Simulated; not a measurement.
# Pd2AuSi2, PBE: a self-consistent calculation at fixed positions

Program: an electronic-structure code (development build), plane waves with its own PAW datasets. The cell is a known structure type with other elements put in, then strained and with its atoms displaced. It was generated, and needn't be a real material.

## Input

Lengths are in Å, energies in eV and positions fractional. Keys for the starting density, mixing and convergence are left out.

```yaml
crystal:
  lattice:
    - [0.001043, 4.042988, -0.00751]
    - [4.052031, 0.001043, -0.007656]
    - [2.035602, 2.030908, -4.802298]
  atoms:
    - { symbol: Pd, position: [0.760444, 0.236701, 0.505424] }
    - { symbol: Pd, position: [0.234362, 0.743396, 0.509064] }
    - { symbol: Au, position: [0.011457, 0.026529, 0.991368] }
    - { symbol: Si, position: [0.356357, 0.378448, 0.231635] }
    - { symbol: Si, position: [0.615774, 0.602265, 0.756138] }
kpoints:
  mp_grid: { grid: [5, 5, 4], shift: [0.0, 0.5, 0.0] }
magnetization:
  spin_polarized: false
scf:
  occupations: { method: fermi_dirac }
  lower_state_search: "off"
hamiltonian:
  pseudopotentials: { kind: paw }
  xc: pbe
basis:
  ecutwfc: 420
```

## Result

- Free energy: -28367.6365 eV per cell, -5673.5273 eV per atom (its zero depends on the PAW datasets)
- Energy extrapolated to zero smearing: -28367.6091 eV per cell
- Valence electrons: 63
- k-points at the start of the run: 51
- Spin: not polarised

Electrons near each atom are the smooth valence density's integral over a sphere (radii in Å: Pd 1.40, Au 1.40, Si 1.40). The spheres may overlap, only waves up to 11 Å⁻¹ are summed, and the values aren't ionic charges.

| Atom | Electrons |
|---|---|
| Pd 1 | 17.67 |
| Pd 2 | 17.65 |
| Au 3 | 17.69 |
| Si 4 | 3.77 |
| Si 5 | 3.93 |

Long-wave Fourier components of the smooth valence density, as its integral over the cell times exp(-iG·r), in electrons:

| h k l | d, Å | Re | Im |
|---|---|---|---|
| 0 0 1 | 4.795 | -14.0 | 2.23 |
| 0 1 1 | 3.737 | 10.3 | -1.81 |
| 1 0 1 | 3.730 | 9.15 | -0.53 |
| 0 1 0 | 3.727 | 11.5 | -2.41 |
| 1 0 0 | 3.720 | 13.5 | -1.16 |
| 1 1 1 | 2.863 | -9.50 | -2.45 |
| 1 -1 0 | 2.861 | -9.23 | 2.15 |
| 0 1 2 | 2.514 | 11.3 | -0.51 |
| 1 0 2 | 2.512 | 11.5 | 0.36 |
| 0 1 -1 | 2.505 | 9.88 | -2.14 |
| 1 0 -1 | 2.503 | 8.43 | -1.30 |
| 1 1 2 | 2.464 | 28.9 | -1.48 |
| 1 -1 -1 | 2.457 | 28.6 | 0.36 |
| 1 -1 1 | 2.457 | 28.7 | -0.33 |

This state isn't known to be the ground state.
